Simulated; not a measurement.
# Cl2Mg, a composed functional: a self-consistent calculation at fixed positions

Program: an electronic-structure code (development build), plane waves with its own PAW datasets. The cell matches entry 8103685 of the Crystallography Open Database, at 1.018 times its volume per atom.

## Input

Lengths are in Å, energies in eV and positions fractional. Keys for the starting density, mixing and convergence are left out.

```yaml
crystal:
  lattice:
    - [3.66220365, 0.0, 0.0]
    - [-1.83110183, 3.17156291, 0.0]
    - [0.0, 0.0, 5.96151635]
  atoms:
    - { symbol: Cl, position: [0.3333, 0.6667, 0.23] }
    - { symbol: Cl, position: [0.6667, 0.3333, 0.77] }
    - { symbol: Mg, position: [0.0, 0.0, 0.0] }
kpoints:
  mp_grid: { grid: [6, 6, 3], shift: [0.0, 0.0, 0.5] }
magnetization:
  spin_polarized: false
scf:
  occupations: { method: fermi_dirac }
  lower_state_search: "off"
hamiltonian:
  pseudopotentials: { kind: paw }
  xc: { exchange: slater, correlation: pbe }
basis:
  ecutwfc: 420
```

## Result

- Free energy: -3946.4863 eV per cell, -1315.4954 eV per atom (its zero depends on the PAW datasets)
- Energy extrapolated to zero smearing: -3946.4863 eV per cell
- Valence electrons: 24
- k-points at the start of the run: 34
- Spin: not polarised

Electrons near each atom are the smooth valence density's integral over a sphere (radii in Å: Cl 1.28, Mg 1.40). The spheres may overlap, only waves up to 11 Å⁻¹ are summed, and the values aren't ionic charges.

| Atom | Electrons |
|---|---|
| Cl 1 | 6.19 |
| Cl 2 | 6.19 |
| Mg 3 | 9.04 |

Long-wave Fourier components of the smooth valence density, as its integral over the cell times exp(-iG·r), in electrons:

| h k l | d, Å | Re | Im |
|---|---|---|---|
| 0 0 1 | 5.962 | 10.2 | 0.00 |
| 0 1 0 | 3.172 | 3.44 | 0.00 |
| 1 0 0 | 3.172 | 3.44 | 0.00 |
| 1 -1 0 | 3.172 | 3.44 | 0.00 |
| 0 0 2 | 2.981 | 0.47 | 0.00 |
| 0 1 1 | 2.800 | 11.8 | 0.00 |
| 0 1 -1 | 2.800 | 1.04 | 0.00 |
| 1 0 1 | 2.800 | 1.04 | 0.00 |
| 1 0 -1 | 2.800 | 11.8 | 0.00 |
| 1 -1 1 | 2.800 | 11.8 | 0.00 |
| 1 -1 -1 | 2.800 | 1.04 | 0.00 |
| 0 1 2 | 2.172 | 8.62 | 0.00 |
| 0 1 -2 | 2.172 | 6.89 | 0.00 |
| 1 0 2 | 2.172 | 6.89 | 0.00 |

This state isn't known to be the ground state.
